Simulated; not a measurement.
# CRb, PBE: a self-consistent calculation at fixed positions

Program: an electronic-structure code (development build), plane waves with its own PAW datasets. The system is an isolated atom, molecule or cluster in a periodic box.

## Input

Lengths are in Å, energies in eV and positions fractional. Keys for the starting density, mixing and convergence are left out.

```yaml
crystal:
  lattice:
    - [13.050237, 0.0, 0.0]
    - [0.0, 13.050237, 0.0]
    - [0.0, 0.0, 13.050237]
  atoms:
    - { symbol: C, position: [0.5, 0.5, 0.381951588], spin: 0.5 }
    - { symbol: Rb, position: [0.5, 0.5, 0.618048412], spin: 0.5 }
kpoints:
  mp_grid: { grid: [1, 1, 1], shift: [0.0, 0.0, 0.0] }
magnetization:
  spin_polarized: true
scf:
  occupations: { method: fermi_dirac }
hamiltonian:
  pseudopotentials: { kind: paw }
  xc: pbe
basis:
  ecutwfc: 420
```

## Result

- Free energy: -3511.8460 eV per cell, -1755.9230 eV per atom (its zero depends on the PAW datasets)
- Energy extrapolated to zero smearing: -3511.8361 eV per cell
- Valence electrons: 13
- k-points at the start of the run: 1
- Spin: collinear
- Total spin moment of the cell: about 3.0 μB

Electrons near each atom are the smooth valence density's integral over a sphere (radii in Å: C 1.06, Rb 1.40). The spheres may overlap, only waves up to 11 Å⁻¹ are summed, and the values aren't ionic charges. The spin moments are the program's own, from other spheres that don't overlap.

| Atom | Electrons | Spin moment, μB |
|---|---|---|
| C 1 | 3.07 | 2.13 |
| Rb 2 | 7.42 | 0.04 |

Long-wave Fourier components of the smooth valence density, as its integral over the cell times exp(-iG·r), in electrons:

| h k l | d, Å | Re | Im |
|---|---|---|---|
| 0 0 1 | 13.050 | -9.22 | 2.36 |
| 0 1 0 | 13.050 | -12.5 | 0.00 |
| 1 0 0 | 13.050 | -12.5 | 0.00 |
| 0 1 1 | 9.228 | 8.84 | -2.30 |
| 0 1 -1 | 9.228 | 8.84 | 2.30 |
| 1 0 1 | 9.228 | 8.84 | -2.30 |
| 1 0 -1 | 9.228 | 8.84 | 2.30 |
| 1 1 0 | 9.228 | 11.9 | 0.00 |
| 1 -1 0 | 9.228 | 11.9 | 0.00 |
| 1 1 1 | 7.535 | -8.48 | 2.25 |
| 1 1 -1 | 7.535 | -8.48 | -2.25 |
| 1 -1 1 | 7.535 | -8.48 | 2.25 |
| 1 -1 -1 | 7.535 | -8.48 | -2.25 |
| 0 0 2 | 6.525 | 1.06 | -3.10 |

This state isn't known to be the ground state.
